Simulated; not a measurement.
# Cu2Si2Sm, r2SCAN: a self-consistent calculation at fixed positions

Program: an electronic-structure code (development build), plane waves with its own PAW datasets. The cell is a known structure type with other elements put in, then strained and with its atoms displaced. It was generated, and needn't be a real material.

## Input

Lengths are in Å, energies in eV and positions fractional. Keys for the starting density, mixing and convergence are left out.

```yaml
crystal:
  lattice:
    - [-0.000323, 3.914118, 0.000744]
    - [3.899369, -0.000323, 0.016164]
    - [1.928931, 1.955949, -4.957838]
  atoms:
    - { symbol: Cu, position: [0.741658, 0.247529, 0.50954] }
    - { symbol: Cu, position: [0.247019, 0.755227, 0.49074] }
    - { symbol: Si, position: [0.366101, 0.352563, 0.272882] }
    - { symbol: Si, position: [0.618659, 0.611821, 0.751035] }
    - { symbol: Sm, position: [0.978688, 0.940109, 0.022883] }
kpoints:
  mp_grid: { grid: [5, 5, 4], shift: [0.0, 0.5, 0.0] }
magnetization:
  spin_polarized: false
scf:
  occupations: { method: fermi_dirac, width: 0.0682 }
  lower_state_search: standard
hamiltonian:
  pseudopotentials: { kind: paw }
  xc: r2scan
basis:
  ecutwfc: 500
```

## Result

- Free energy: -22796.1144 eV per cell, -4559.2229 eV per atom (its zero depends on the PAW datasets)
- Energy extrapolated to zero smearing: -22796.0665 eV per cell
- Valence electrons: 62
- k-points at the start of the run: 51
- Spin: not polarised

Electrons near each atom are the smooth valence density's integral over a sphere (radii in Å: Cu 1.40, Si 1.40, Sm 1.40). The spheres may overlap, only waves up to 11 Å⁻¹ are summed, and the values aren't ionic charges.

| Atom | Electrons |
|---|---|
| Cu 1 | 19.15 |
| Cu 2 | 19.16 |
| Si 3 | 3.85 |
| Si 4 | 3.68 |
| Sm 5 | 13.80 |

Long-wave Fourier components of the smooth valence density, as the integral over the cell of the density times exp(-iG·r), in electrons:

| h k l | d, Å | Re | Im |
|---|---|---|---|
| 0 0 1 | 4.966 | -22.2 | -1.73 |
| 1 0 0 | 3.642 | 7.21 | 1.24 |
| 1 0 1 | 3.641 | 6.64 | -0.08 |
| 0 1 0 | 3.640 | 7.94 | 3.53 |
| 0 1 1 | 3.619 | 8.72 | 2.29 |
| 1 -1 0 | 2.763 | -18.7 | -3.26 |
| 1 1 1 | 2.762 | -19.0 | 2.25 |
| 0 1 -1 | 2.534 | 4.89 | 3.76 |
| 1 0 -1 | 2.528 | 9.79 | 2.14 |
| 1 0 2 | 2.527 | 10.7 | -1.10 |
| 0 1 2 | 2.514 | 5.45 | 0.63 |
| 0 0 2 | 2.483 | 31.8 | -1.85 |
| 1 1 0 | 2.420 | 31.8 | 3.96 |
| 1 -1 1 | 2.420 | 32.0 | -1.38 |

This state isn't known to be the ground state. Spin polarisation was switched off, and a magnetic state may lie much lower.
